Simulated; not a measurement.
# Cl8Sr4Mn2, r2SCAN: a self-consistent calculation at fixed positions

Program: an electronic-structure code (development build), plane waves with its own PAW datasets. The cell is a known structure type with other elements put in, at an estimated volume. It was generated, and needn't be a real material.

## Input

Lengths are in Å, energies in eV and positions fractional. Keys for the starting density, mixing and convergence are left out.

```yaml
crystal:
  lattice:
    - [7.233771, 0.0, 0.0]
    - [0.0, 12.379874, 0.0]
    - [0.0, 0.0, 4.0292]
  atoms:
    - { symbol: Cl, position: [0.1215, 0.1952, 0.0] }
    - { symbol: Cl, position: [0.8785, 0.8048, 0.0] }
    - { symbol: Cl, position: [0.6215, 0.3048, 0.0] }
    - { symbol: Cl, position: [0.3785, 0.6952, 0.0] }
    - { symbol: Sr, position: [0.4186, 0.1818, 0.5] }
    - { symbol: Sr, position: [0.5814, 0.8182, 0.5] }
    - { symbol: Sr, position: [0.9186, 0.3182, 0.5] }
    - { symbol: Sr, position: [0.0814, 0.6818, 0.5] }
    - { symbol: Mn, position: [0.0, 0.0, 0.0], spin: 4.5 }
    - { symbol: Mn, position: [0.5, 0.5, 0.0], spin: 4.5 }
    - { symbol: Cl, position: [0.2399, 0.9551, 0.5] }
    - { symbol: Cl, position: [0.7601, 0.0449, 0.5] }
    - { symbol: Cl, position: [0.7399, 0.5449, 0.5] }
    - { symbol: Cl, position: [0.2601, 0.4551, 0.5] }
kpoints:
  mp_grid: { grid: [3, 2, 5], shift: [0.5, 0.0, 0.5] }
magnetization:
  spin_polarized: true
scf:
  occupations: { method: fermi_dirac }
hamiltonian:
  pseudopotentials: { kind: paw }
  xc: r2scan
basis:
  ecutwfc: 500
```

## Result

- Free energy: -30720.9327 eV per cell, -2194.3523 eV per atom (its zero depends on the PAW datasets)
- Energy extrapolated to zero smearing: -30720.8034 eV per cell
- Valence electrons: 126
- k-points at the start of the run: 12
- Spin: collinear
- Total spin moment of the cell: about 7.2 μB

Electrons near each atom are the smooth valence density's integral over a sphere (radii in Å: Cl 1.28, Sr 1.40, Mn 1.40). The spheres may overlap, only waves up to 11 Å⁻¹ are summed, and the values aren't ionic charges. The spin moments are the program's own, from other spheres that don't overlap.

| Atom | Electrons | Spin moment, μB |
|---|---|---|
| Cl 1 | 6.31 | 0.00 |
| Cl 2 | 6.31 | 0.00 |
| Cl 3 | 6.31 | 0.00 |
| Cl 4 | 6.31 | 0.00 |
| Sr 5 | 8.05 | -0.07 |
| Sr 6 | 8.05 | -0.07 |
| Sr 7 | 8.05 | -0.07 |
| Sr 8 | 8.05 | -0.07 |
| Mn 9 | 13.88 | 3.94 |
| Mn 10 | 13.88 | 3.94 |
| Cl 11 | 6.24 | 0.01 |
| Cl 12 | 6.24 | 0.01 |
| Cl 13 | 6.24 | 0.01 |
| Cl 14 | 6.24 | 0.01 |

Long-wave Fourier components of the smooth valence density, as its integral over the cell times exp(-iG·r), in electrons:

| h k l | d, Å | Re | Im |
|---|---|---|---|
| 1 1 0 | 6.246 | 22.7 | 0.00 |
| 1 -1 0 | 6.246 | 22.7 | 0.00 |
| 0 2 0 | 6.190 | 8.35 | 0.00 |
| 1 2 0 | 4.703 | -8.07 | 0.00 |
| 1 -2 0 | 4.703 | 8.07 | 0.00 |
| 0 0 1 | 4.029 | -0.31 | 0.00 |
| 2 0 0 | 3.617 | 18.1 | 0.00 |
| 1 3 0 | 3.584 | 31.4 | 0.00 |
| 1 -3 0 | 3.584 | 31.4 | 0.00 |
| 2 1 0 | 3.472 | 1.52 | 0.00 |
| 2 -1 0 | 3.472 | -1.52 | 0.00 |
| 1 1 1 | 3.386 | 32.6 | 0.00 |
| 1 1 -1 | 3.386 | 32.6 | 0.00 |
| 1 -1 1 | 3.386 | 32.6 | 0.00 |

This state isn't known to be the ground state.
